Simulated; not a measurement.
# Rh3Cr3As3, r2SCAN: a self-consistent calculation at fixed positions

Program: an electronic-structure code (development build), plane waves with its own PAW datasets. The cell is strained, with displaced atoms. It was generated, and needn't be a real material.

## Input

Lengths are in Å, energies in eV and positions fractional. Keys for the starting density, mixing and convergence are left out.

```yaml
crystal:
  lattice:
    - [6.470748, -0.006393, -0.015965]
    - [-3.240911, 5.610476, -0.023052]
    - [-0.009298, -0.02087, 3.776784]
  atoms:
    - { symbol: Rh, position: [0.257351, 0.998167, 0.986731] }
    - { symbol: Rh, position: [0.741426, 0.73048, 0.982838] }
    - { symbol: Rh, position: [0.997673, 0.257173, 0.000872] }
    - { symbol: Cr, position: [0.596658, 0.001042, 0.474863] }
    - { symbol: Cr, position: [0.409606, 0.413578, 0.502508] }
    - { symbol: Cr, position: [0.997781, 0.582451, 0.504844] }
    - { symbol: As, position: [0.002413, 0.995735, 0.497771] }
    - { symbol: As, position: [0.337908, 0.665452, 0.015982] }
    - { symbol: As, position: [0.655807, 0.326258, 0.999299] }
kpoints:
  mp_grid: { grid: [3, 3, 5], shift: [0.0, 0.0, 0.0] }
magnetization:
  spin_polarized: false
scf:
  occupations: { method: gaussian, width: 0.0964 }
  lower_state_search: "off"
hamiltonian:
  pseudopotentials: { kind: paw }
  xc: r2scan
basis:
  ecutwfc: 500
```

## Result

- Free energy: -43986.5011 eV per cell, -4887.3890 eV per atom (its zero depends on the PAW datasets)
- Energy extrapolated to zero smearing: -43986.4718 eV per cell
- Valence electrons: 138
- k-points at the start of the run: 23
- Spin: not polarised

Electrons near each atom are the smooth valence density's integral over a sphere (radii in Å: Rh 1.40, Cr 1.40, As 1.40). The spheres may overlap, only waves up to 11 Å⁻¹ are summed, and the values aren't ionic charges.

| Atom | Electrons |
|---|---|
| Rh 1 | 16.51 |
| Rh 2 | 16.50 |
| Rh 3 | 16.46 |
| Cr 4 | 13.11 |
| Cr 5 | 13.13 |
| Cr 6 | 13.09 |
| As 7 | 14.52 |
| As 8 | 14.47 |
| As 9 | 14.53 |

Long-wave Fourier components of the smooth valence density, as its integral over the cell times exp(-iG·r), in electrons:

| h k l | d, Å | Re | Im |
|---|---|---|---|
| 1 -1 0 | 5.609 | 5.24 | -0.46 |
| 0 1 0 | 5.607 | 3.80 | -0.26 |
| 1 0 0 | 5.600 | 4.04 | 0.31 |
| 0 0 1 | 3.777 | 17.1 | -0.11 |
| 1 -2 0 | 3.240 | 5.35 | -6.34 |
| 2 -1 0 | 3.235 | 6.32 | 3.89 |
| 1 1 0 | 3.234 | 7.18 | -4.55 |
| 0 1 -1 | 3.148 | -3.61 | 0.46 |
| 1 0 -1 | 3.145 | -4.98 | -1.90 |
| 1 -1 1 | 3.135 | -0.86 | 1.61 |
| 1 -1 -1 | 3.131 | -6.93 | -3.64 |
| 1 0 1 | 3.117 | -5.45 | 1.34 |
| 0 1 1 | 3.116 | -4.42 | -1.10 |
| 2 -2 0 | 2.805 | 5.30 | -2.18 |

This state isn't known to be the ground state.
